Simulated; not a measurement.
# NaBeH3, a composed functional: a self-consistent calculation at fixed positions

Program: an electronic-structure code (development build), plane waves with its own PAW datasets. The cell matches entry 4343940 of the Crystallography Open Database, at 1.037 times its volume per atom.

## Input

Lengths are in Å, energies in eV and positions fractional. Keys for the starting density, mixing and convergence are left out.

```yaml
crystal:
  lattice:
    - [3.305801, 0.0, 0.0]
    - [0.0, 3.305801, 0.0]
    - [0.0, 0.0, 3.305801]
  atoms:
    - { symbol: Na, position: [0.5, 0.5, 0.5] }
    - { symbol: Be, position: [0.0, 0.0, 0.0] }
    - { symbol: H, position: [0.0, 0.0, 0.5] }
    - { symbol: H, position: [0.5, 0.0, 0.0] }
    - { symbol: H, position: [0.0, 0.5, 0.0] }
kpoints:
  mp_grid: { grid: [4, 4, 4], shift: [0, 0, 0] }
magnetization:
  spin_polarized: false
scf:
  occupations: { method: fermi_dirac }
hamiltonian:
  pseudopotentials: { kind: paw }
  xc: { preset: r2scan0, exx: 0.358 }
basis:
  ecutwfc: 500
```

## Result

The hybrid ran on the mesh above. Its free energy and density were then corrected to a 5×5×5 mesh, by adding the change that an r2SCAN run showed between the two meshes.

- Free energy: -1629.9844 eV per cell, -325.9969 eV per atom (its zero depends on the PAW datasets)
- Valence electrons: 14
- k-points at the start of the run: 10
- Spin: not polarised

Electrons near each atom are the smooth valence density's integral over a sphere (radii in Å: Na 1.40, Be 1.31, H 0.66). The spheres may overlap, only waves up to 11 Å⁻¹ are summed, and the values aren't ionic charges.

| Atom | Electrons |
|---|---|
| Na 1 | 8.44 |
| Be 2 | 2.10 |
| H 3 | 0.72 |
| H 4 | 0.72 |
| H 5 | 0.72 |

Long-wave Fourier components of the smooth valence density, as its integral over the cell times exp(-iG·r), in electrons:

| h k l | d, Å | Re | Im |
|---|---|---|---|
| 0 0 1 | 3.306 | -5.48 | 0.00 |
| 0 1 0 | 3.306 | -5.48 | 0.00 |
| 1 0 0 | 3.306 | -5.48 | 0.00 |
| 0 1 1 | 2.338 | 5.44 | 0.00 |
| 0 1 -1 | 2.338 | 5.44 | 0.00 |
| 1 0 1 | 2.338 | 5.44 | 0.00 |
| 1 0 -1 | 2.338 | 5.44 | 0.00 |
| 1 1 0 | 2.338 | 5.44 | 0.00 |
| 1 -1 0 | 2.338 | 5.44 | 0.00 |
| 1 1 1 | 1.909 | -6.56 | 0.00 |
| 1 1 -1 | 1.909 | -6.56 | 0.00 |
| 1 -1 1 | 1.909 | -6.56 | 0.00 |
| 1 -1 -1 | 1.909 | -6.56 | 0.00 |
| 0 0 2 | 1.653 | 5.53 | 0.00 |

This state isn't known to be the ground state.
